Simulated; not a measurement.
# Ti2P2, r2SCAN +U: a self-consistent calculation at fixed positions

Program: an electronic-structure code (development build), plane waves with its own PAW datasets. The cell is a known structure type with other elements put in, at an estimated volume. It was generated, and needn't be a real material.

## Input

Lengths are in Å, energies in eV and positions fractional. Keys for the starting density, mixing and convergence are left out.

```yaml
crystal:
  lattice:
    - [2.58316482, 2.58316482, 0.0]
    - [-2.58316482, 2.58316482, 0.0]
    - [0.0, 0.0, 5.16632963]
  atoms:
    - { symbol: Ti, position: [0.0, 0.0, 0.0], spin: 1.0 }
    - { symbol: Ti, position: [0.5, 0.5, 0.5], spin: 1.0 }
    - { symbol: P, position: [0.0, 0.0, 0.5] }
    - { symbol: P, position: [0.5, 0.5, 0.0] }
kpoints:
  mp_grid: { grid: [5, 5, 4], shift: [0.5, 0.5, 0.5] }
magnetization:
  spin_polarized: true
scf:
  occupations: { method: fermi_dirac }
hamiltonian:
  pseudopotentials: { kind: paw }
  xc: r2scan
  hubbard:
    projectors: all-electron-ortho-atomic
    sites: [{ species: Ti, l: d, u_eff: 3.47 }]
basis:
  ecutwfc: 500
```

## Result

- Free energy: -6525.9993 eV per cell, -1631.4998 eV per atom (its zero depends on the PAW datasets)
- Energy extrapolated to zero smearing: -6525.9951 eV per cell
- Valence electrons: 34
- k-points at the start of the run: 50 (the crystal's symmetry wasn't imposed)
- Spin: collinear
- Total spin moment of the cell: about 2.0 μB

Electrons near each atom are the smooth valence density's integral over a sphere (radii in Å: Ti 1.40, P 1.39). The spheres may overlap, only waves up to 11 Å⁻¹ are summed, and the values aren't ionic charges. The spin moments are the program's own, from other spheres that don't overlap.

| Atom | Electrons | Spin moment, μB |
|---|---|---|
| Ti 1 | 10.78 | 0.90 |
| Ti 2 | 10.78 | 0.90 |
| P 3 | 4.82 | -0.06 |
| P 4 | 4.82 | -0.06 |

Long-wave Fourier components of the smooth valence density, as the integral over the cell of the density times exp(-iG·r), in electrons:

| h k l | d, Å | Re | Im |
|---|---|---|---|
| 0 1 1 | 2.983 | 10.6 | 0.00 |
| 0 1 -1 | 2.983 | 10.8 | 0.00 |
| 1 0 1 | 2.983 | 10.7 | 0.00 |
| 1 0 -1 | 2.983 | 10.7 | 0.00 |
| 1 1 0 | 2.583 | 15.2 | 0.00 |
| 1 -1 0 | 2.583 | 15.2 | 0.00 |
| 0 0 2 | 2.583 | 15.2 | 0.00 |
| 1 1 -1 | 2.311 | -0.21 | 0.00 |
| 1 -1 1 | 2.311 | 0.21 | 0.00 |
| 1 0 2 | 2.109 | 0.12 | 0.00 |
| 1 0 -2 | 2.109 | -0.12 | 0.00 |
| 0 2 0 | 1.827 | 8.68 | 0.00 |
| 2 0 0 | 1.827 | 8.65 | 0.00 |
| 1 1 2 | 1.827 | 8.50 | 0.00 |

This state isn't known to be the ground state.
